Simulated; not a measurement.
# S6Tl4Sn2, a composed functional: a self-consistent calculation at fixed positions

Program: an electronic-structure code (development build), plane waves with its own PAW datasets. The cell is a slab in vacuum. It was generated, and needn't be a real material.

## Input

Lengths are in Å, energies in eV and positions fractional. Keys for the starting density, mixing and convergence are left out.

```yaml
crystal:
  lattice:
    - [11.783564, 0.0, 0.0]
    - [0.609357, 7.158302, 0.0]
    - [0.0, 0.0, 11.692038]
  atoms:
    - { symbol: S, position: [0.143094, 0.962348, 0.153299] }
    - { symbol: S, position: [0.808113, 0.005107, 0.105091] }
    - { symbol: Tl, position: [0.960767, 0.724299, 0.293343] }
    - { symbol: Tl, position: [0.936541, 0.229273, 0.286006] }
    - { symbol: Tl, position: [0.631205, 0.75343, 0.236774] }
    - { symbol: Tl, position: [0.327217, 0.213563, 0.028636] }
    - { symbol: Sn, position: [0.264855, 0.700695, 0.175537] }
    - { symbol: Sn, position: [0.690955, 0.27836, 0.080162] }
    - { symbol: S, position: [0.147125, 0.455979, 0.167023] }
    - { symbol: S, position: [0.802493, 0.51277, 0.103648] }
    - { symbol: S, position: [0.424462, 0.71586, 0.040289] }
    - { symbol: S, position: [0.530294, 0.269443, 0.22871] }
kpoints:
  mp_grid: { grid: [2, 3, 1], shift: [0.0, 0.5, 0.0] }
magnetization:
  spin_polarized: false
scf:
  occupations: { method: fermi_dirac }
  lower_state_search: "off"
hamiltonian:
  pseudopotentials: { kind: paw }
  xc:
    exchange: { pbe: { weight: 1.0, kappa: 1.034, mu: 0.2246 } }
    correlation: pbesol
basis:
  ecutwfc: 420
```

## Result

- Free energy: -63431.7373 eV per cell, -5285.9781 eV per atom (its zero depends on the PAW datasets)
- Energy extrapolated to zero smearing: -63431.6888 eV per cell
- Valence electrons: 116
- k-points at the start of the run: 4
- Spin: not polarised

Electrons near each atom are the smooth valence density's integral over a sphere (radii in Å: S 1.32, Tl 1.40, Sn 1.40). The spheres may overlap, only waves up to 11 Å⁻¹ are summed, and the values aren't ionic charges.

| Atom | Electrons |
|---|---|
| S 1 | 5.27 |
| S 2 | 5.25 |
| Tl 3 | 11.11 |
| Tl 4 | 11.12 |
| Tl 5 | 11.12 |
| Tl 6 | 11.10 |
| Sn 7 | 12.36 |
| Sn 8 | 12.37 |
| S 9 | 5.25 |
| S 10 | 5.33 |
| S 11 | 5.12 |
| S 12 | 5.07 |

Long-wave Fourier components of the smooth valence density, as its integral over the cell times exp(-iG·r), in electrons:

| h k l | d, Å | Re | Im |
|---|---|---|---|
| 1 0 0 | 11.741 | 3.20 | 5.23 |
| 0 0 1 | 11.692 | 46.5 | -80.5 |
| 1 0 1 | 8.285 | -7.10 | -15.8 |
| 1 0 -1 | 8.285 | -22.5 | 5.13 |
| 0 1 0 | 7.158 | -5.13 | -0.16 |
| 1 1 0 | 6.356 | 10.5 | 1.87 |
| 0 1 1 | 6.105 | 7.52 | -5.68 |
| 0 1 -1 | 6.105 | -10.7 | -15.3 |
| 1 -1 0 | 5.894 | -7.73 | -1.56 |
| 2 0 0 | 5.871 | -12.6 | 4.02 |
| 0 0 2 | 5.846 | -22.1 | -36.8 |
| 1 1 1 | 5.584 | 8.75 | -7.67 |
| 1 1 -1 | 5.584 | 6.61 | 10.2 |
| 1 -1 1 | 5.263 | -1.68 | 1.98 |

This state isn't known to be the ground state.
